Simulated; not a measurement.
# Hg8Mn2Yb4, r2SCAN: a self-consistent calculation at fixed positions

Program: an electronic-structure code (development build), plane waves with its own PAW datasets. The cell is a known structure type with other elements put in, at an estimated volume. It was generated, and needn't be a real material.

## Input

Lengths are in Å, energies in eV and positions fractional. Keys for the starting density, mixing and convergence are left out.

```yaml
crystal:
  lattice:
    - [0.0, 5.783247, 5.783247]
    - [5.783247, 0.0, 5.783247]
    - [5.783247, 5.783247, 0.0]
  atoms:
    - { symbol: Hg, position: [0.375, 0.375, 0.375] }
    - { symbol: Hg, position: [0.375, 0.875, 0.875] }
    - { symbol: Hg, position: [0.375, 0.375, 0.875] }
    - { symbol: Hg, position: [0.875, 0.375, 0.875] }
    - { symbol: Hg, position: [0.875, 0.375, 0.375] }
    - { symbol: Hg, position: [0.875, 0.875, 0.875] }
    - { symbol: Hg, position: [0.375, 0.875, 0.375] }
    - { symbol: Hg, position: [0.875, 0.875, 0.375] }
    - { symbol: Mn, position: [0.0, 0.0, 0.0] }
    - { symbol: Mn, position: [0.25, 0.25, 0.25] }
    - { symbol: Yb, position: [0.625, 0.625, 0.625] }
    - { symbol: Yb, position: [0.125, 0.625, 0.625] }
    - { symbol: Yb, position: [0.625, 0.625, 0.125] }
    - { symbol: Yb, position: [0.625, 0.125, 0.625] }
kpoints:
  mp_grid: { grid: [3, 3, 3], shift: [0.0, 0.0, 0.0] }
magnetization:
  spin_polarized: false
scf:
  occupations: { method: fermi_dirac, width: 0.0364 }
  lower_state_search: standard
hamiltonian:
  pseudopotentials: { kind: paw }
  xc: r2scan
basis:
  ecutwfc: 500
```

## Result

- Free energy: -173646.7027 eV per cell, -12403.3359 eV per atom (its zero depends on the PAW datasets)
- Energy extrapolated to zero smearing: -173646.6507 eV per cell
- Valence electrons: 286
- k-points at the start of the run: 4
- Spin: not polarised

Electrons near each atom are the smooth valence density's integral over a sphere (radii in Å: Hg 1.40, Mn 1.40, Yb 1.40). The spheres may overlap, only waves up to 11 Å⁻¹ are summed, and the values aren't ionic charges.

| Atom | Electrons |
|---|---|
| Hg 1 | 18.73 |
| Hg 2 | 18.73 |
| Hg 3 | 18.73 |
| Hg 4 | 18.73 |
| Hg 5 | 18.73 |
| Hg 6 | 18.73 |
| Hg 7 | 18.73 |
| Hg 8 | 18.73 |
| Mn 9 | 14.41 |
| Mn 10 | 14.41 |
| Yb 11 | 22.11 |
| Yb 12 | 22.11 |
| Yb 13 | 22.11 |
| Yb 14 | 22.11 |

Long-wave Fourier components of the smooth valence density, as its integral over the cell times exp(-iG·r), in electrons:

| h k l | d, Å | Re | Im |
|---|---|---|---|
| 0 0 1 | 6.678 | -17.0 | 17.0 |
| 0 1 0 | 6.678 | -17.0 | 17.0 |
| 1 0 0 | 6.678 | -17.0 | 17.0 |
| 1 1 1 | 6.678 | -17.0 | -17.0 |
| 1 2 1 | 4.089 | 24.4 | 0.00 |
| 2 1 1 | 4.089 | 24.4 | 0.00 |
| 0 1 -1 | 4.089 | 24.4 | 0.00 |
| 1 0 -1 | 4.089 | 24.4 | 0.00 |
| 1 1 2 | 4.089 | 24.4 | 0.00 |
| 1 -1 0 | 4.089 | 24.4 | 0.00 |
| 0 1 2 | 3.487 | 36.3 | 36.3 |
| 0 2 1 | 3.487 | 36.3 | 36.3 |
| 1 0 2 | 3.487 | 36.3 | 36.3 |
| 1 1 -1 | 3.487 | 36.3 | -36.3 |

This state isn't known to be the ground state.
